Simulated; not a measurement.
# Co3B2Ce, PBE: a self-consistent calculation at fixed positions

Program: an electronic-structure code (development build), plane waves with its own PAW datasets. The cell is strained, with displaced atoms. It was generated, and needn't be a real material.

## Input

Lengths are in Å, energies in eV and positions fractional. Keys for the starting density, mixing and convergence are left out.

```yaml
crystal:
  lattice:
    - [5.08098009, -0.0277482, -0.07846992]
    - [-2.56452067, 4.41016245, -0.13073376]
    - [-0.04710366, -0.1178122, 3.05970065]
  atoms:
    - { symbol: Co, position: [0.48224745, 0.99865743, 0.47516639] }
    - { symbol: Co, position: [0.45955133, 0.4831439, 0.49790847] }
    - { symbol: Co, position: [0.00773904, 0.49299868, 0.49602959] }
    - { symbol: B, position: [0.3241788, 0.65803296, 0.99925262] }
    - { symbol: B, position: [0.66565507, 0.32340308, 0.99636707] }
    - { symbol: Ce, position: [0.97683547, 0.98509214, 0.99299257] }
kpoints:
  mp_grid: { grid: [4, 4, 6], shift: [0.5, 0.5, 0.0] }
magnetization:
  spin_polarized: false
scf:
  occupations: { method: fermi_dirac }
  lower_state_search: "off"
hamiltonian:
  pseudopotentials: { kind: paw }
  xc: pbe
basis:
  ecutwfc: 420
```

## Result

- Free energy: -22268.4170 eV per cell, -3711.4028 eV per atom (its zero depends on the PAW datasets)
- Energy extrapolated to zero smearing: -22268.3517 eV per cell
- Valence electrons: 69
- k-points at the start of the run: 48
- Spin: not polarised

Electrons near each atom are the smooth valence density's integral over a sphere (radii in Å: Co 1.39, B 1.15, Ce 1.40). The spheres may overlap, only waves up to 11 Å⁻¹ are summed, and the values aren't ionic charges.

| Atom | Electrons |
|---|---|
| Co 1 | 17.33 |
| Co 2 | 17.29 |
| Co 3 | 17.38 |
| B 4 | 3.08 |
| B 5 | 2.89 |
| Ce 6 | 9.54 |

Long-wave Fourier components of the smooth valence density, as its integral over the cell times exp(-iG·r), in electrons:

| h k l | d, Å | Re | Im |
|---|---|---|---|
| 1 -1 0 | 4.420 | -9.41 | 2.49 |
| 0 1 0 | 4.386 | -9.19 | -1.50 |
| 1 0 0 | 4.371 | -8.71 | -5.02 |
| 0 0 1 | 3.052 | -30.5 | -2.23 |
| 0 1 -1 | 2.601 | 14.1 | 3.17 |
| 1 0 -1 | 2.583 | 13.6 | 3.42 |
| 1 -2 0 | 2.548 | -6.38 | -3.47 |
| 2 -1 0 | 2.539 | -5.62 | 0.17 |
| 1 -1 1 | 2.525 | 13.3 | 0.66 |
| 1 1 0 | 2.520 | -7.11 | 3.62 |
| 1 -1 -1 | 2.498 | 13.4 | -3.41 |
| 1 0 1 | 2.429 | 12.3 | 6.65 |
| 0 1 1 | 2.419 | 13.1 | 0.59 |
| 2 -2 0 | 2.210 | 31.7 | 3.50 |

This state isn't known to be the ground state.
